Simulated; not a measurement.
# VRh2Sn, HSE06: a self-consistent calculation at fixed positions

Program: an electronic-structure code (development build), plane waves with its own PAW datasets. The cell is a known structure type with other elements put in, then strained and with its atoms displaced. It was generated, and needn't be a real material.

## Input

Lengths are in Å, energies in eV and positions fractional. Keys for the starting density, mixing and convergence are left out.

```yaml
crystal:
  lattice:
    - [-0.030385, 3.04207, 3.046269]
    - [3.035106, -0.022987, 3.038871]
    - [3.033696, 3.033262, -0.021577]
  atoms:
    - { symbol: V, position: [0.498232, 0.507028, 0.487148], spin: 2.0 }
    - { symbol: Rh, position: [0.26647, 0.242635, 0.250751], spin: 1.0 }
    - { symbol: Rh, position: [0.738011, 0.739657, 0.762509], spin: 1.0 }
    - { symbol: Sn, position: [0.003901, 0.017071, 0.973193], spin: 0.0 }
kpoints:
  mp_grid: { grid: [3, 3, 3], shift: [0, 0, 0] }
magnetization:
  spin_polarized: true
scf:
  occupations: { method: fermi_dirac }
hamiltonian:
  pseudopotentials: { kind: paw }
  xc: hse06
basis:
  ecutwfc: 420
```

## Result

The hybrid ran on the mesh above. Its free energy and density were then corrected to a 5×5×5 mesh, by adding the change that a PBE run showed between the two meshes.

- Free energy: -21751.1936 eV per cell, -5437.7984 eV per atom (its zero depends on the PAW datasets)
- Valence electrons: 61
- k-points at the start of the run: 14
- Spin: collinear
- Total spin moment of the cell: about 2.5 μB

Electrons near each atom are the smooth valence density's integral over a sphere (radii in Å: V 1.40, Rh 1.40, Sn 1.40). The spheres may overlap, only waves up to 11 Å⁻¹ are summed, and the values aren't ionic charges. The spin moments are the program's own, from other spheres that don't overlap.

| Atom | Electrons | Spin moment, μB |
|---|---|---|
| V 1 | 12.34 | 1.86 |
| Rh 2 | 16.66 | 0.28 |
| Rh 3 | 16.66 | 0.28 |
| Sn 4 | 12.73 | -0.01 |

Long-wave Fourier components of the smooth valence density, as its integral over the cell times exp(-iG·r), in electrons:

| h k l | d, Å | Re | Im |
|---|---|---|---|
| 1 0 0 | 3.541 | -2.20 | -0.30 |
| 0 1 0 | 3.529 | -0.28 | -0.59 |
| 0 0 1 | 3.527 | 0.79 | 0.76 |
| 1 1 1 | 3.494 | 1.49 | -0.10 |
| 1 1 0 | 3.053 | -5.09 | -2.30 |
| 0 1 1 | 3.049 | -5.15 | 0.52 |
| 1 0 1 | 3.049 | -5.19 | 3.21 |
| 1 0 -1 | 2.168 | 26.8 | -1.13 |
| 1 -1 0 | 2.167 | 26.9 | -0.22 |
| 0 1 -1 | 2.163 | 26.6 | -0.89 |
| 2 1 1 | 2.152 | 26.6 | 0.23 |
| 1 2 1 | 2.147 | 26.6 | 0.44 |
| 1 1 2 | 2.145 | 26.5 | 1.33 |
| 1 -1 -1 | 1.848 | 0.82 | -0.30 |

This state isn't known to be the ground state.
